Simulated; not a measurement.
# Ga4Mn2Co2, a composed functional: a self-consistent calculation at fixed positions

Program: an electronic-structure code (development build), plane waves with its own PAW datasets. The cell is strained, with displaced atoms. It was generated, and needn't be a real material.

## Input

Lengths are in Å, energies in eV and positions fractional. Keys for the starting density, mixing and convergence are left out.

```yaml
crystal:
  lattice:
    - [-5.662727, 2.804382, 2.972327]
    - [2.858679, 0.12327, 2.903686]
    - [2.895103, 2.845015, 0.086846]
  atoms:
    - { symbol: Ga, position: [0.131361, 0.387291, 0.374161] }
    - { symbol: Ga, position: [0.626936, 0.875019, 0.875975] }
    - { symbol: Ga, position: [0.373505, 0.110872, 0.125531] }
    - { symbol: Ga, position: [0.875585, 0.6263, 0.626738] }
    - { symbol: Mn, position: [0.251759, 0.716828, 0.761354] }
    - { symbol: Mn, position: [0.73479, 0.242076, 0.241479] }
    - { symbol: Co, position: [0.993298, 0.989453, 0.038858] }
    - { symbol: Co, position: [0.495839, 0.509863, 0.545523] }
kpoints:
  mp_grid: { grid: [3, 5, 5], shift: [0.5, 0.5, 0.0] }
magnetization:
  spin_polarized: false
scf:
  occupations: { method: fermi_dirac }
  lower_state_search: "off"
hamiltonian:
  pseudopotentials: { kind: paw }
  xc: { exchange: { rpbe: 0.46, rpw86: 0.54 }, correlation: lyp }
basis:
  ecutwfc: 420
```

## Result

- Free energy: -33320.8902 eV per cell, -4165.1113 eV per atom (its zero depends on the PAW datasets)
- Energy extrapolated to zero smearing: -33320.7210 eV per cell
- Valence electrons: 116
- k-points at the start of the run: 38
- Spin: not polarised

Electrons near each atom are the smooth valence density's integral over a sphere (radii in Å: Ga 1.40, Mn 1.40, Co 1.39). The spheres may overlap, only waves up to 11 Å⁻¹ are summed, and the values aren't ionic charges.

| Atom | Electrons |
|---|---|
| Ga 1 | 12.60 |
| Ga 2 | 12.68 |
| Ga 3 | 12.75 |
| Ga 4 | 12.62 |
| Mn 5 | 15.05 |
| Mn 6 | 15.02 |
| Co 7 | 17.12 |
| Co 8 | 17.20 |

Long-wave Fourier components of the smooth valence density, as its integral over the cell times exp(-iG·r), in electrons:

| h k l | d, Å | Re | Im |
|---|---|---|---|
| 1 0 0 | 6.638 | -1.61 | -0.15 |
| 1 -1 -1 | 3.488 | 1.84 | -3.02 |
| 0 1 0 | 3.414 | -1.67 | 2.76 |
| 0 1 1 | 3.391 | 4.89 | -9.73 |
| 0 0 1 | 3.366 | 1.69 | 0.50 |
| 2 0 0 | 3.319 | 3.38 | -0.02 |
| 1 0 -1 | 3.257 | 3.88 | 6.69 |
| 1 -1 0 | 3.200 | 3.64 | 2.77 |
| 1 1 0 | 2.896 | 9.42 | 4.85 |
| 2 -1 -1 | 2.853 | 8.03 | 8.06 |
| 1 0 1 | 2.800 | 8.65 | -4.41 |
| 1 1 1 | 2.701 | 1.05 | 0.95 |
| 2 0 -1 | 2.619 | 1.14 | -0.56 |
| 2 -1 0 | 2.540 | 3.86 | -0.75 |

This state isn't known to be the ground state.
